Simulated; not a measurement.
# K2SeNa6, a composed functional: a self-consistent calculation at fixed positions

Program: an electronic-structure code (development build), plane waves with its own PAW datasets. The cell is a known structure type with other elements put in, then strained and with its atoms displaced. It was generated, and needn't be a real material.

## Input

Lengths are in Å, energies in eV and positions fractional. Keys for the starting density, mixing and convergence are left out.

```yaml
crystal:
  lattice:
    - [0.111629, 4.800641, 4.965317]
    - [4.950881, 0.085123, 4.991824]
    - [5.030459, 4.906725, 0.005545]
  atoms:
    - { symbol: K, position: [0.283318, 0.257823, 0.207874] }
    - { symbol: K, position: [0.729526, 0.706336, 0.779506] }
    - { symbol: Se, position: [0.073055, 0.934268, 0.993162] }
    - { symbol: Na, position: [0.737875, 0.247929, 0.289836] }
    - { symbol: Na, position: [0.234783, 0.71741, 0.281647] }
    - { symbol: Na, position: [0.228976, 0.730982, 0.771612] }
    - { symbol: Na, position: [0.803245, 0.25073, 0.710932] }
    - { symbol: Na, position: [0.282537, 0.258618, 0.746598] }
    - { symbol: Na, position: [0.758946, 0.755725, 0.217343] }
kpoints:
  mp_grid: { grid: [3, 3, 3], shift: [0.0, 0.5, 0.5] }
magnetization:
  spin_polarized: false
scf:
  occupations: { method: fermi_dirac }
  lower_state_search: "off"
hamiltonian:
  pseudopotentials: { kind: paw }
  xc: { exchange: r2scan, correlation: pbesol }
basis:
  ecutwfc: 500
```

## Result

- Free energy: -17516.4582 eV per cell, -1946.2731 eV per atom (its zero depends on the PAW datasets)
- Energy extrapolated to zero smearing: -17516.4061 eV per cell
- Valence electrons: 88
- k-points at the start of the run: 14
- Spin: not polarised

Electrons near each atom are the smooth valence density's integral over a sphere (radii in Å: K 1.40, Se 1.40, Na 1.40). The spheres may overlap, only waves up to 11 Å⁻¹ are summed, and the values aren't ionic charges.

| Atom | Electrons |
|---|---|
| K 1 | 7.89 |
| K 2 | 7.89 |
| Se 3 | 15.41 |
| Na 4 | 8.32 |
| Na 5 | 8.61 |
| Na 6 | 8.72 |
| Na 7 | 8.37 |
| Na 8 | 8.37 |
| Na 9 | 8.42 |

Long-wave Fourier components of the smooth valence density, as its integral over the cell times exp(-iG·r), in electrons:

| h k l | d, Å | Re | Im |
|---|---|---|---|
| 1 1 1 | 5.743 | 12.4 | 0.35 |
| 0 0 1 | 5.735 | 14.5 | 1.03 |
| 0 1 0 | 5.609 | 8.07 | 5.29 |
| 1 0 0 | 5.569 | 13.0 | -6.45 |
| 1 1 0 | 4.976 | 15.8 | 3.50 |
| 0 1 1 | 4.932 | 14.5 | 9.01 |
| 1 0 1 | 4.808 | 14.3 | -5.70 |
| 1 2 1 | 3.514 | 8.01 | 9.59 |
| 1 1 2 | 3.513 | 9.40 | 5.42 |
| 1 0 -1 | 3.491 | 6.59 | -9.16 |
| 0 1 -1 | 3.465 | 8.23 | 9.89 |
| 2 1 1 | 3.450 | 8.78 | 0.55 |
| 1 -1 0 | 3.377 | 5.02 | -9.52 |
| 1 2 2 | 3.007 | 8.88 | 4.30 |

This state isn't known to be the ground state.
